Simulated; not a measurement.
# Cu16Sn3BTm4, RPBE: a self-consistent calculation at fixed positions

Program: an electronic-structure code (development build), plane waves with its own PAW datasets. The cell is a crystal's, with a point defect. It was generated, and needn't be a real material.

## Input

Lengths are in Å, energies in eV and positions fractional. Keys for the starting density, mixing and convergence are left out.

```yaml
crystal:
  lattice:
    - [-3.515066, 3.532284, 6.882151]
    - [3.515265, -3.429831, 6.831024]
    - [3.660904, 3.626796, 0.025663]
  atoms:
    - { symbol: Cu, position: [0.272481, 0.299704, 0.22586] }
    - { symbol: Cu, position: [0.30403, 0.796525, 0.736279] }
    - { symbol: Cu, position: [0.810411, 0.326666, 0.732317] }
    - { symbol: Cu, position: [0.823678, 0.819823, 0.196426] }
    - { symbol: Cu, position: [0.058382, 0.294649, 0.027842] }
    - { symbol: Cu, position: [0.057113, 0.815903, 0.466813] }
    - { symbol: Cu, position: [0.561394, 0.303064, 0.500653] }
    - { symbol: Cu, position: [0.552778, 0.813784, 0.99808] }
    - { symbol: Cu, position: [0.310184, 0.311156, 0.729421] }
    - { symbol: Cu, position: [0.338942, 0.809694, 0.265189] }
    - { symbol: Cu, position: [0.823504, 0.309251, 0.216975] }
    - { symbol: Cu, position: [0.801384, 0.804639, 0.731556] }
    - { symbol: Cu, position: [0.338224, 0.064644, 0.026285] }
    - { symbol: Cu, position: [0.338033, 0.562725, 0.513814] }
    - { symbol: Cu, position: [0.810945, 0.056217, 0.454985] }
    - { symbol: Cu, position: [0.845426, 0.553569, 0.055494] }
    - { symbol: Sn, position: [0.041751, 0.967388, 0.015281] }
    - { symbol: Sn, position: [0.980209, 0.504966, 0.501777] }
    - { symbol: Sn, position: [0.528387, 0.990646, 0.451243] }
    - { symbol: B, position: [0.49785, 0.503931, 0.009104] }
    - { symbol: Tm, position: [0.105443, 0.139596, 0.491029] }
    - { symbol: Tm, position: [0.118504, 0.596016, 0.954259] }
    - { symbol: Tm, position: [0.615908, 0.127874, 0.968993] }
    - { symbol: Tm, position: [0.621928, 0.615134, 0.503444] }
kpoints:
  mp_grid: { grid: [3, 3, 4], shift: [0.0, 0.0, 0.5] }
magnetization:
  spin_polarized: false
scf:
  occupations: { method: fermi_dirac }
  lower_state_search: "off"
hamiltonian:
  pseudopotentials: { kind: paw }
  xc: rpbe
basis:
  ecutwfc: 420
```

## Result

- Free energy: -176030.5901 eV per cell, -7334.6079 eV per atom (its zero depends on the PAW datasets)
- Energy extrapolated to zero smearing: -176029.8109 eV per cell
- Valence electrons: 441
- k-points at the start of the run: 18
- Spin: not polarised

Electrons near each atom are the smooth valence density's integral over a sphere (radii in Å: Cu 1.40, Sn 1.40, B 1.15, Tm 1.40). The spheres may overlap, only waves up to 11 Å⁻¹ are summed, and the values aren't ionic charges.

| Atom | Electrons |
|---|---|
| Cu 1 | 19.10 |
| Cu 2 | 18.82 |
| Cu 3 | 18.75 |
| Cu 4 | 18.93 |
| Cu 5 | 19.25 |
| Cu 6 | 18.81 |
| Cu 7 | 18.72 |
| Cu 8 | 18.83 |
| Cu 9 | 18.76 |
| Cu 10 | 18.88 |
| Cu 11 | 18.96 |
| Cu 12 | 18.78 |
| Cu 13 | 19.05 |
| Cu 14 | 18.78 |
| Cu 15 | 18.87 |
| Cu 16 | 18.99 |
| Sn 17 | 12.46 |
| Sn 18 | 12.51 |
| Sn 19 | 12.46 |
| B 20 | 2.15 |
| Tm 21 | 21.14 |
| Tm 22 | 21.14 |
| Tm 23 | 21.06 |
| Tm 24 | 21.09 |

Long-wave Fourier components of the smooth valence density, as its integral over the cell times exp(-iG·r), in electrons:

| h k l | d, Å | Re | Im |
|---|---|---|---|
| 1 0 0 | 8.063 | 12.6 | 1.94 |
| 0 1 0 | 7.983 | 6.17 | -2.81 |
| 1 1 0 | 6.856 | -19.2 | -5.83 |
| 0 0 1 | 5.153 | -7.54 | -12.9 |
| 1 -1 0 | 4.947 | -13.1 | 7.74 |
| 0 1 1 | 4.357 | 5.64 | -18.8 |
| 1 0 -1 | 4.345 | 8.45 | 7.99 |
| 1 0 1 | 4.338 | 17.1 | -14.7 |
| 0 1 -1 | 4.302 | 15.4 | 12.4 |
| 2 1 0 | 4.166 | -4.22 | -2.77 |
| 1 1 1 | 4.140 | -86.5 | -5.94 |
| 1 2 0 | 4.133 | 2.66 | 16.8 |
| 1 1 -1 | 4.099 | -54.1 | -21.0 |
| 2 0 0 | 4.032 | -36.2 | 21.8 |

This state isn't known to be the ground state.
